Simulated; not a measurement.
# DyCl6LiRb2, r2SCAN: a self-consistent calculation at fixed positions

Program: an electronic-structure code (development build), plane waves with its own PAW datasets. The cell is a known structure type with other elements put in, then strained and with its atoms displaced. It was generated, and needn't be a real material.

## Input

Lengths are in Å, energies in eV and positions fractional. Keys for the starting density, mixing and convergence are left out.

```yaml
crystal:
  lattice:
    - [-0.150766, 7.50562, 0.132569]
    - [7.248602, -0.150766, 0.158514]
    - [3.43535, 3.582447, -5.12143]
  atoms:
    - { symbol: Dy, position: [0.002973, 0.006802, 0.001531] }
    - { symbol: Cl, position: [0.249472, 0.245612, 0.490032] }
    - { symbol: Cl, position: [0.74783, 0.751366, 0.497343] }
    - { symbol: Li, position: [0.493688, 0.499741, 0.010909] }
    - { symbol: Cl, position: [0.257896, 0.251794, 0.995097] }
    - { symbol: Cl, position: [0.249009, 0.751217, 0.988207] }
    - { symbol: Cl, position: [0.753515, 0.735682, 0.000501] }
    - { symbol: Cl, position: [0.740233, 0.228907, 0.013714] }
    - { symbol: Rb, position: [0.762268, 0.259803, 0.49283] }
    - { symbol: Rb, position: [0.251773, 0.746924, 0.506169] }
kpoints:
  mp_grid: { grid: [3, 3, 4], shift: [0.0, 0.0, 0.5] }
magnetization:
  spin_polarized: false
scf:
  occupations: { method: fermi_dirac }
  lower_state_search: standard
hamiltonian:
  pseudopotentials: { kind: paw }
  xc: r2scan
basis:
  ecutwfc: 500
```

## Result

- Free energy: -23899.1023 eV per cell, -2389.9102 eV per atom (its zero depends on the PAW datasets)
- Energy extrapolated to zero smearing: -23898.9707 eV per cell
- Valence electrons: 83
- k-points at the start of the run: 18
- Spin: not polarised

Electrons near each atom are the smooth valence density's integral over a sphere (radii in Å: Dy 1.40, Cl 1.28, Li 1.40, Rb 1.40). The spheres may overlap, only waves up to 11 Å⁻¹ are summed, and the values aren't ionic charges.

| Atom | Electrons |
|---|---|
| Dy 1 | 17.77 |
| Cl 2 | 6.25 |
| Cl 3 | 6.25 |
| Li 4 | 2.54 |
| Cl 5 | 6.28 |
| Cl 6 | 6.25 |
| Cl 7 | 6.25 |
| Cl 8 | 6.26 |
| Rb 9 | 7.43 |
| Rb 10 | 7.43 |

Long-wave Fourier components of the smooth valence density, as its integral over the cell times exp(-iG·r), in electrons:

| h k l | d, Å | Re | Im |
|---|---|---|---|
| 1 0 0 | 6.215 | 14.7 | -0.43 |
| 0 1 0 | 6.092 | 14.6 | -0.65 |
| 1 0 1 | 6.001 | 15.3 | -0.39 |
| 0 1 1 | 5.843 | 13.6 | -0.73 |
| 1 -1 0 | 5.321 | 16.9 | 0.25 |
| 0 0 1 | 5.261 | 16.9 | -0.73 |
| 1 1 1 | 5.101 | 16.7 | 1.06 |
| 1 1 0 | 3.770 | 17.5 | -0.81 |
| 1 -1 1 | 3.753 | 17.7 | -0.67 |
| 2 0 1 | 3.748 | 17.6 | -1.07 |
| 1 -1 -1 | 3.729 | 17.5 | 0.21 |
| 0 2 1 | 3.619 | 17.4 | -3.26 |
| 1 1 2 | 3.563 | 17.1 | -2.33 |
| 2 -1 0 | 3.236 | 10.9 | -0.09 |

This state isn't known to be the ground state.
